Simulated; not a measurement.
# Na4HgSi2, PBEsol with spin-orbit coupling: a self-consistent calculation at fixed positions

Program: an electronic-structure code (development build), plane waves with its own PAW datasets. The cell is a known structure type with other elements put in, at an estimated volume. It was generated, and needn't be a real material.

## Input

Lengths are in Å, energies in eV and positions fractional. Keys for the starting density, mixing and convergence are left out.

```yaml
crystal:
  lattice:
    - [5.027702, 0.0, 0.0]
    - [-2.513851, 4.354122, 0.0]
    - [0.0, -2.902745, 8.5157]
  atoms:
    - { symbol: Na, position: [0.2075, 0.415, 0.6225] }
    - { symbol: Na, position: [0.7925, 0.585, 0.3775] }
    - { symbol: Hg, position: [0.0, 0.0, 0.0] }
    - { symbol: Si, position: [0.0933, 0.1866, 0.2799] }
    - { symbol: Si, position: [0.9067, 0.8134, 0.7201] }
    - { symbol: Na, position: [0.4019, 0.8038, 0.2057] }
    - { symbol: Na, position: [0.5981, 0.1962, 0.7943] }
kpoints:
  mp_grid: { grid: [4, 5, 2], shift: [0.0, 0.5, 0.0] }
magnetization:
  noncollinear: true
  spin_orbit: true
scf:
  occupations: { method: fermi_dirac }
hamiltonian:
  pseudopotentials: { kind: paw_fr }
  xc: pbesol
basis:
  ecutwfc: 420
```

## Result

- Free energy: -20853.4479 eV per cell, -2979.0640 eV per atom (its zero depends on the PAW datasets)
- Energy extrapolated to zero smearing: -20853.3851 eV per cell
- Valence electrons: 64
- k-points at the start of the run: 22
- Spin: spinor wavefunctions, with every site's spin moment under 0.01 μB

Electrons near each atom are the smooth valence density's integral over a sphere (radii in Å: Na 1.40, Hg 1.40, Si 1.40). The spheres may overlap, only waves up to 11 Å⁻¹ are summed, and the values aren't ionic charges.

| Atom | Electrons |
|---|---|
| Na 1 | 8.32 |
| Na 2 | 8.32 |
| Hg 3 | 18.79 |
| Si 4 | 3.19 |
| Si 5 | 3.19 |
| Na 6 | 8.30 |
| Na 7 | 8.30 |

Long-wave Fourier components of the smooth valence density, as its integral over the cell times exp(-iG·r), in electrons:

| h k l | d, Å | Re | Im |
|---|---|---|---|
| 0 0 1 | 8.516 | 9.87 | 0.00 |
| 0 1 -1 | 4.292 | 11.1 | 0.00 |
| 1 0 0 | 4.292 | 11.1 | 0.00 |
| 1 -1 0 | 4.292 | 11.1 | 0.00 |
| 0 0 2 | 4.258 | -0.75 | 0.00 |
| 0 1 0 | 4.121 | 9.12 | 0.00 |
| 1 0 -1 | 4.121 | 9.13 | 0.00 |
| 1 -1 1 | 4.121 | 9.13 | 0.00 |
| 0 1 -2 | 3.598 | 7.68 | 0.00 |
| 1 0 1 | 3.598 | 7.68 | 0.00 |
| 1 -1 -1 | 3.598 | 7.68 | 0.00 |
| 0 1 1 | 3.314 | 38.0 | 0.00 |
| 1 0 -2 | 3.314 | 38.0 | 0.00 |
| 1 -1 2 | 3.314 | 38.0 | 0.00 |

This state isn't known to be the ground state.
